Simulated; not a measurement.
# Ta4Sn8Ga, BLYP: a self-consistent calculation at fixed positions

Program: an electronic-structure code (development build), plane waves with its own PAW datasets. The cell is a crystal's, with a point defect. It was generated, and needn't be a real material.

## Input

Lengths are in Å, energies in eV and positions fractional. Keys for the starting density, mixing and convergence are left out.

```yaml
crystal:
  lattice:
    - [-0.000781, 5.782068, 0.023041]
    - [-0.030041, -2.851779, 9.743736]
    - [5.027962, 2.890354, -0.004033]
  atoms:
    - { symbol: Ta, position: [0.121044, 0.257857, 0.990722] }
    - { symbol: Ta, position: [0.86941, 0.752215, 0.988182] }
    - { symbol: Ta, position: [0.108285, 0.25136, 0.509623] }
    - { symbol: Ta, position: [0.370113, 0.753941, 0.528916] }
    - { symbol: Sn, position: [0.862848, 0.991908, 0.30814] }
    - { symbol: Sn, position: [0.179666, 0.994573, 0.651288] }
    - { symbol: Sn, position: [0.390554, 0.502953, 0.199191] }
    - { symbol: Sn, position: [0.088954, 0.502203, 0.841314] }
    - { symbol: Sn, position: [0.40029, 0.83245, 0.02158] }
    - { symbol: Sn, position: [0.57915, 0.152642, 0.007228] }
    - { symbol: Sn, position: [0.817467, 0.67023, 0.50657] }
    - { symbol: Sn, position: [0.681867, 0.346434, 0.503561] }
    - { symbol: Ga, position: [0.495677, 0.512042, 0.724495] }
kpoints:
  mp_grid: { grid: [4, 2, 4], shift: [0.5, 0.0, 0.5] }
magnetization:
  spin_polarized: false
scf:
  occupations: { method: fermi_dirac }
  lower_state_search: "off"
hamiltonian:
  pseudopotentials: { kind: paw }
  xc: blyp
basis:
  ecutwfc: 420
```

## Result

- Free energy: -91932.1731 eV per cell, -7071.7056 eV per atom (its zero depends on the PAW datasets)
- Energy extrapolated to zero smearing: -91932.0855 eV per cell
- Valence electrons: 177
- k-points at the start of the run: 16
- Spin: not polarised

Electrons near each atom are the smooth valence density's integral over a sphere (radii in Å: Ta 1.40, Sn 1.40, Ga 1.40). The spheres may overlap, only waves up to 11 Å⁻¹ are summed, and the values aren't ionic charges.

| Atom | Electrons |
|---|---|
| Ta 1 | 11.19 |
| Ta 2 | 11.21 |
| Ta 3 | 11.16 |
| Ta 4 | 11.24 |
| Sn 5 | 12.33 |
| Sn 6 | 12.33 |
| Sn 7 | 12.45 |
| Sn 8 | 12.81 |
| Sn 9 | 12.34 |
| Sn 10 | 12.28 |
| Sn 11 | 12.78 |
| Sn 12 | 12.62 |
| Ga 13 | 13.73 |

Long-wave Fourier components of the smooth valence density, as its integral over the cell times exp(-iG·r), in electrons:

| h k l | d, Å | Re | Im |
|---|---|---|---|
| 0 1 0 | 9.755 | -12.4 | 3.86 |
| 0 0 1 | 5.028 | -2.63 | 10.9 |
| 0 2 0 | 4.877 | -3.34 | 1.55 |
| 1 0 0 | 4.867 | -2.33 | -8.72 |
| 1 0 1 | 4.859 | 7.85 | -6.09 |
| 1 -1 1 | 4.850 | 0.32 | 6.18 |
| 1 -1 0 | 4.844 | 15.4 | 8.25 |
| 0 1 -1 | 4.481 | 5.83 | 11.7 |
| 0 1 1 | 4.458 | 3.52 | -12.5 |
| 1 1 0 | 3.990 | 8.49 | -5.15 |
| 1 1 1 | 3.977 | -4.56 | 16.0 |
| 1 -2 1 | 3.962 | -1.04 | -13.5 |
| 1 -2 0 | 3.951 | -14.2 | -5.89 |
| 0 2 -1 | 3.512 | -4.34 | -7.02 |

This state isn't known to be the ground state.
